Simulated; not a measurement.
# Sc3SnB, HSE06 with spin-orbit coupling: a self-consistent calculation at fixed positions

Program: an electronic-structure code (development build), plane waves with its own PAW datasets. The cell matches entry 1511324 of the Crystallography Open Database, at 1.030 times its volume per atom.

## Input

Lengths are in Å, energies in eV and positions fractional. Keys for the starting density, mixing and convergence are left out.

```yaml
crystal:
  lattice:
    - [4.616616, 0.0, 0.0]
    - [0.0, 4.616616, 0.0]
    - [0.0, 0.0, 4.616616]
  atoms:
    - { symbol: Sc, position: [0.0, 0.5, 0.5] }
    - { symbol: Sc, position: [0.5, 0.0, 0.5] }
    - { symbol: Sc, position: [0.5, 0.5, 0.0] }
    - { symbol: Sn, position: [0.0, 0.0, 0.0] }
    - { symbol: B, position: [0.5, 0.5, 0.5] }
kpoints:
  mp_grid: { grid: [2, 2, 2], shift: [0, 0, 0] }
magnetization:
  noncollinear: true
  spin_orbit: true
scf:
  occupations: { method: fermi_dirac, width: 0.0129 }
hamiltonian:
  pseudopotentials: { kind: paw_fr }
  xc: hse06
basis:
  ecutwfc: 420
```

## Result

The hybrid ran on the mesh above. Its free energy and density were then corrected to a 4×4×4 mesh, by adding the change that a PBE run showed between the two meshes.

- Free energy: -12593.3394 eV per cell, -2518.6679 eV per atom (its zero depends on the PAW datasets)
- Valence electrons: 50
- k-points at the start of the run: 4
- Spin: spinor wavefunctions, with every site's spin moment under 0.01 μB

Electrons near each atom are the smooth valence density's integral over a sphere (radii in Å: Sc 1.40, Sn 1.40, B 1.15). The spheres may overlap, only waves up to 11 Å⁻¹ are summed, and the values aren't ionic charges.

| Atom | Electrons |
|---|---|
| Sc 1 | 9.57 |
| Sc 2 | 9.57 |
| Sc 3 | 9.57 |
| Sn 4 | 12.33 |
| B 5 | 3.03 |

Long-wave Fourier components of the smooth valence density, as its integral over the cell times exp(-iG·r), in electrons:

| h k l | d, Å | Re | Im |
|---|---|---|---|
| 0 0 1 | 4.617 | 0.12 | 0.00 |
| 0 1 0 | 4.617 | 0.12 | 0.00 |
| 1 0 0 | 4.617 | 0.12 | 0.00 |
| 0 1 1 | 3.264 | 3.91 | 0.00 |
| 0 1 -1 | 3.264 | 3.91 | 0.00 |
| 1 0 1 | 3.264 | 3.91 | 0.00 |
| 1 0 -1 | 3.264 | 3.91 | 0.00 |
| 1 1 0 | 3.264 | 3.91 | 0.00 |
| 1 -1 0 | 3.264 | 3.91 | 0.00 |
| 1 1 1 | 2.665 | 22.9 | 0.00 |
| 1 1 -1 | 2.665 | 22.9 | 0.00 |
| 1 -1 1 | 2.665 | 22.9 | 0.00 |
| 1 -1 -1 | 2.665 | 22.9 | 0.00 |
| 0 0 2 | 2.308 | 21.5 | 0.00 |

This state isn't known to be the ground state.
